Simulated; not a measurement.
# IrMn3N, PBEsol +U with spin-orbit coupling: a self-consistent calculation at fixed positions

Program: an electronic-structure code (development build), plane waves with its own PAW datasets. The cell matches entry 1009040 of the Crystallography Open Database, at 1.015 times its volume per atom.

## Input

Lengths are in Å, energies in eV and positions fractional. Keys for the starting density, mixing and convergence are left out.

```yaml
crystal:
  lattice:
    - [3.932182, 0.0, 0.0]
    - [0.0, 3.932182, 0.0]
    - [0.0, 0.0, 3.932182]
  atoms:
    - { symbol: Ir, position: [0.0, 0.0, 0.0], spin: 1, spin_axis: [0.84988, -0.3722, -0.37306] }
    - { symbol: Mn, position: [0.0, 0.5, 0.5], spin: 4.5, spin_axis: [0.84988, -0.3722, -0.37306] }
    - { symbol: Mn, position: [0.5, 0.0, 0.5], spin: 4.5, spin_axis: [0.84988, -0.3722, -0.37306] }
    - { symbol: Mn, position: [0.5, 0.5, 0.0], spin: 4.5, spin_axis: [0.84988, -0.3722, -0.37306] }
    - { symbol: "N", position: [0.5, 0.5, 0.5] }
kpoints:
  mp_grid: { grid: [5, 5, 5], shift: [0.5, 0.5, 0.5] }
magnetization:
  noncollinear: true
  spin_orbit: true
scf:
  occupations: { method: fermi_dirac }
hamiltonian:
  pseudopotentials: { kind: paw_fr }
  xc: pbesol
  hubbard:
    projectors: all-electron-ortho-atomic
    sites:
      - { species: Ir, l: d, u: 1.43, j: 0.62 }
      - { species: Mn, l: d, u: 2.42, j: 0.48 }
basis:
  ecutwfc: 420
```

## Result

- Free energy: -23812.5748 eV per cell, -4762.5150 eV per atom (its zero depends on the PAW datasets)
- Energy extrapolated to zero smearing: -23812.5315 eV per cell
- Valence electrons: 67
- k-points at the start of the run: 63
- Spin: spinor wavefunctions
- Total spin moment of the cell: about (0.1, -0.1, -0.1) μB

Electrons near each atom are the smooth valence density's integral over a sphere (radii in Å: Ir 1.40, Mn 1.40, N 1.02). The spheres may overlap, only waves up to 11 Å⁻¹ are summed, and the values aren't ionic charges. The spin moments are the program's own, under a smooth weight round each atom that overlaps its neighbours', so an atom can show some of a neighbour's spin and they needn't add up to the total.

| Atom | Electrons | Spin moment (x, y, z), μB |
|---|---|---|
| Ir 1 | 15.98 | 0.02, -0.02, -0.02 |
| Mn 2 | 14.86 | -2.62, -1.38, -1.38 |
| Mn 3 | 14.86 | 1.36, 2.64, -1.36 |
| Mn 4 | 14.86 | 1.35, -1.35, 2.65 |
| N 5 | 5.18 | 0.01, -0.01, -0.01 |

Eigenvalues of the Hubbard occupation matrices (spin and orbital together):

- Ir 1 5d: 0.72 0.74 0.76 0.82 0.83 0.83 0.88 0.89 0.90 0.92
- Mn 2 3d: 0.11 0.12 0.13 0.23 0.35 0.77 0.92 0.96 0.96 0.98
- Mn 3 3d: 0.11 0.12 0.13 0.23 0.35 0.77 0.92 0.96 0.96 0.98
- Mn 4 3d: 0.11 0.12 0.13 0.23 0.35 0.77 0.92 0.96 0.96 0.98

Long-wave Fourier components of the smooth valence density, as its integral over the cell times exp(-iG·r), in electrons:

| h k l | d, Å | Re | Im |
|---|---|---|---|
| 0 0 1 | 3.932 | -3.44 | 0.00 |
| 0 1 0 | 3.932 | -3.44 | 0.00 |
| 1 0 0 | 3.932 | -3.44 | 0.00 |
| 0 1 1 | 2.780 | 2.48 | 0.00 |
| 0 1 -1 | 2.780 | 2.48 | 0.00 |
| 1 0 1 | 2.780 | 2.48 | 0.00 |
| 1 0 -1 | 2.780 | 2.48 | 0.00 |
| 1 1 0 | 2.780 | 2.48 | 0.00 |
| 1 -1 0 | 2.780 | 2.48 | 0.00 |
| 1 1 1 | 2.270 | 29.7 | 0.00 |
| 1 1 -1 | 2.270 | 29.7 | 0.00 |
| 1 -1 1 | 2.270 | 29.7 | 0.00 |
| 1 -1 -1 | 2.270 | 29.7 | 0.00 |
| 0 0 2 | 1.966 | 29.6 | 0.00 |

This state isn't known to be the ground state.
